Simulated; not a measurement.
# S4SnP, r2SCAN: a self-consistent calculation at fixed positions

Program: an electronic-structure code (development build), plane waves with its own PAW datasets. The cell is a known structure type with other elements put in, then strained and with its atoms displaced. It was generated, and needn't be a real material.

## Input

Lengths are in Å, energies in eV and positions fractional. Keys for the starting density, mixing and convergence are left out.

```yaml
crystal:
  lattice:
    - [-0.035703, 5.725311, -0.070319]
    - [5.789207, -0.035703, -0.023031]
    - [2.895302, 2.901442, -4.671585]
  atoms:
    - { symbol: S, position: [0.366244, 0.430075, 0.745593] }
    - { symbol: S, position: [0.570056, 0.105391, 0.258433] }
    - { symbol: S, position: [0.886053, 0.824395, 0.748643] }
    - { symbol: S, position: [0.168715, 0.628155, 0.259282] }
    - { symbol: Sn, position: [0.997515, 0.993864, 0.013431] }
    - { symbol: P, position: [0.239221, 0.74826, 0.504665] }
kpoints:
  mp_grid: { grid: [4, 4, 4], shift: [0.5, 0.0, 0.0] }
magnetization:
  spin_polarized: false
scf:
  occupations: { method: cold, width: 0.1992 }
  lower_state_search: "off"
hamiltonian:
  pseudopotentials: { kind: paw }
  xc: r2scan
basis:
  ecutwfc: 500
```

## Result

- Free energy: -10422.0294 eV per cell, -1737.0049 eV per atom (its zero depends on the PAW datasets)
- Energy extrapolated to zero smearing: -10422.0182 eV per cell
- Valence electrons: 43
- k-points at the start of the run: 32
- Spin: not polarised

Electrons near each atom are the smooth valence density's integral over a sphere (radii in Å: S 1.32, Sn 1.40, P 1.39). The spheres may overlap, only waves up to 11 Å⁻¹ are summed, and the values aren't ionic charges.

| Atom | Electrons |
|---|---|
| S 1 | 5.33 |
| S 2 | 5.39 |
| S 3 | 5.38 |
| S 4 | 5.35 |
| Sn 5 | 12.26 |
| P 6 | 5.20 |

Long-wave Fourier components of the smooth valence density, as its integral over the cell times exp(-iG·r), in electrons:

| h k l | d, Å | Re | Im |
|---|---|---|---|
| 0 1 1 | 4.925 | 9.30 | -6.11 |
| 1 0 1 | 4.921 | 9.30 | 4.83 |
| 0 1 0 | 4.889 | 9.23 | 6.09 |
| 1 0 0 | 4.814 | 9.55 | -5.26 |
| 0 0 1 | 4.624 | 6.86 | -0.79 |
| 1 -1 0 | 4.096 | 7.00 | -0.23 |
| 1 1 1 | 4.045 | 7.04 | -0.17 |
| 1 -1 1 | 3.084 | 10.2 | 9.48 |
| 1 1 2 | 3.080 | 9.92 | -11.2 |
| 1 -1 -1 | 3.048 | 10.0 | -9.52 |
| 1 1 0 | 3.010 | 9.44 | 10.5 |
| 0 2 1 | 2.894 | 0.71 | -0.26 |
| 2 0 1 | 2.862 | 0.65 | -0.34 |
| 1 0 2 | 2.742 | 8.17 | -1.12 |

This state isn't known to be the ground state.
